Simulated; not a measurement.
# CdCl2, PBE: a self-consistent calculation at fixed positions

Program: an electronic-structure code (development build), plane waves with its own PAW datasets. The cell matches entry 9009125 of the Crystallography Open Database, at 1.028 times its volume per atom.

## Input

Lengths are in Å, energies in eV and positions fractional. Keys for the starting density, mixing and convergence are left out.

```yaml
crystal:
  lattice:
    - [3.885968, 0.0, 0.0]
    - [-1.942984, 3.36535, 0.0]
    - [-1.942984, 1.121783, 5.874373]
  atoms:
    - { symbol: Cd, position: [0.0, 0.0, 0.0] }
    - { symbol: Cl, position: [0.25, 0.75, 0.75] }
    - { symbol: Cl, position: [0.75, 0.25, 0.25] }
kpoints:
  mp_grid: { grid: [5, 5, 3], shift: [0.0, 0.0, 0.0] }
magnetization:
  spin_polarized: false
scf:
  occupations: { method: fermi_dirac }
  lower_state_search: "off"
hamiltonian:
  pseudopotentials: { kind: paw }
  xc: pbe
basis:
  ecutwfc: 420
```

## Result

- Free energy: -10416.7277 eV per cell, -3472.2426 eV per atom (its zero depends on the PAW datasets)
- Energy extrapolated to zero smearing: -10416.7277 eV per cell
- Valence electrons: 34
- k-points at the start of the run: 24
- Spin: not polarised

Electrons near each atom are the smooth valence density's integral over a sphere (radii in Å: Cd 1.40, Cl 1.28). The spheres may overlap, only waves up to 11 Å⁻¹ are summed, and the values aren't ionic charges.

| Atom | Electrons |
|---|---|
| Cd 1 | 18.54 |
| Cl 2 | 6.19 |
| Cl 3 | 6.19 |

Long-wave Fourier components of the smooth valence density, as its integral over the cell times exp(-iG·r), in electrons:

| h k l | d, Å | Re | Im |
|---|---|---|---|
| 0 0 1 | 5.874 | 17.6 | 0.00 |
| 1 0 0 | 3.306 | 14.2 | 0.00 |
| 1 -1 -1 | 3.306 | 14.2 | 0.00 |
| 0 1 0 | 3.306 | 14.2 | 0.00 |
| 1 0 -1 | 3.144 | 6.34 | 0.00 |
| 0 1 1 | 3.144 | 6.34 | 0.00 |
| 1 -1 0 | 3.144 | 6.34 | 0.00 |
| 0 0 2 | 2.937 | 6.51 | 0.00 |
| 0 1 -1 | 2.674 | 18.2 | 0.00 |
| 1 0 1 | 2.674 | 18.2 | 0.00 |
| 1 -1 -2 | 2.674 | 18.2 | 0.00 |
| 0 1 2 | 2.434 | 11.4 | 0.00 |
| 1 0 -2 | 2.434 | 11.4 | 0.00 |
| 1 -1 1 | 2.434 | 11.4 | 0.00 |

This state isn't known to be the ground state.
